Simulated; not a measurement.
# CsEuCl3, a composed functional: a self-consistent calculation at fixed positions

Program: an electronic-structure code (development build), plane waves with its own PAW datasets. The cell matches entry 2101581 of the Crystallography Open Database, at 0.993 times its volume per atom.

## Input

Lengths are in Å, energies in eV and positions fractional. Keys for the starting density, mixing and convergence are left out.

```yaml
crystal:
  lattice:
    - [5.573989, 0.0, 0.0]
    - [0.0, 5.573989, 0.0]
    - [0.0, 0.0, 5.604911]
  atoms:
    - { symbol: Cs, position: [0.0, 0.0, 0.0] }
    - { symbol: Eu, position: [0.5, 0.5, 0.512] }
    - { symbol: Cl, position: [0.5, 0.5, 0.974] }
    - { symbol: Cl, position: [0.0, 0.5, 0.5] }
    - { symbol: Cl, position: [0.5, 0.0, 0.5] }
kpoints:
  mp_grid: { grid: [2, 2, 2], shift: [0, 0, 0] }
magnetization:
  spin_polarized: false
scf:
  occupations: { method: fermi_dirac }
hamiltonian:
  pseudopotentials: { kind: paw }
  xc: { preset: r2scan0, exx: 0.123 }
basis:
  ecutwfc: 500
```

## Result

The hybrid ran on the mesh above. Its free energy and density were then corrected to a 3×3×3 mesh, by adding the change that an r2SCAN run showed between the two meshes.

- Free energy: -17719.1471 eV per cell, -3543.8294 eV per atom (its zero depends on the PAW datasets)
- Valence electrons: 47
- k-points at the start of the run: 6
- Spin: not polarised

Electrons near each atom are the smooth valence density's integral over a sphere (radii in Å: Cs 1.40, Eu 1.40, Cl 1.28). The spheres may overlap, only waves up to 11 Å⁻¹ are summed, and the values aren't ionic charges.

| Atom | Electrons |
|---|---|
| Cs 1 | 6.67 |
| Eu 2 | 14.81 |
| Cl 3 | 6.28 |
| Cl 4 | 6.27 |
| Cl 5 | 6.27 |

Long-wave Fourier components of the smooth valence density, as its integral over the cell times exp(-iG·r), in electrons:

| h k l | d, Å | Re | Im |
|---|---|---|---|
| 0 0 1 | 5.605 | -13.5 | 2.03 |
| 0 1 0 | 5.574 | -13.5 | 0.00 |
| 1 0 0 | 5.574 | -13.5 | 0.00 |
| 0 1 1 | 3.952 | 11.6 | -1.70 |
| 0 1 -1 | 3.952 | 11.6 | 1.70 |
| 1 0 1 | 3.952 | 11.6 | -1.70 |
| 1 0 -1 | 3.952 | 11.6 | 1.70 |
| 1 1 0 | 3.941 | 11.5 | 0.00 |
| 1 -1 0 | 3.941 | 11.5 | 0.00 |
| 1 1 1 | 3.224 | 4.77 | 1.43 |
| 1 1 -1 | 3.224 | 4.77 | -1.43 |
| 1 -1 1 | 3.224 | 4.77 | 1.43 |
| 1 -1 -1 | 3.224 | 4.77 | -1.43 |
| 0 0 2 | 2.803 | 21.1 | -0.32 |

A later search on this cell and these settings reached a lower state, so the state above isn't the ground state.
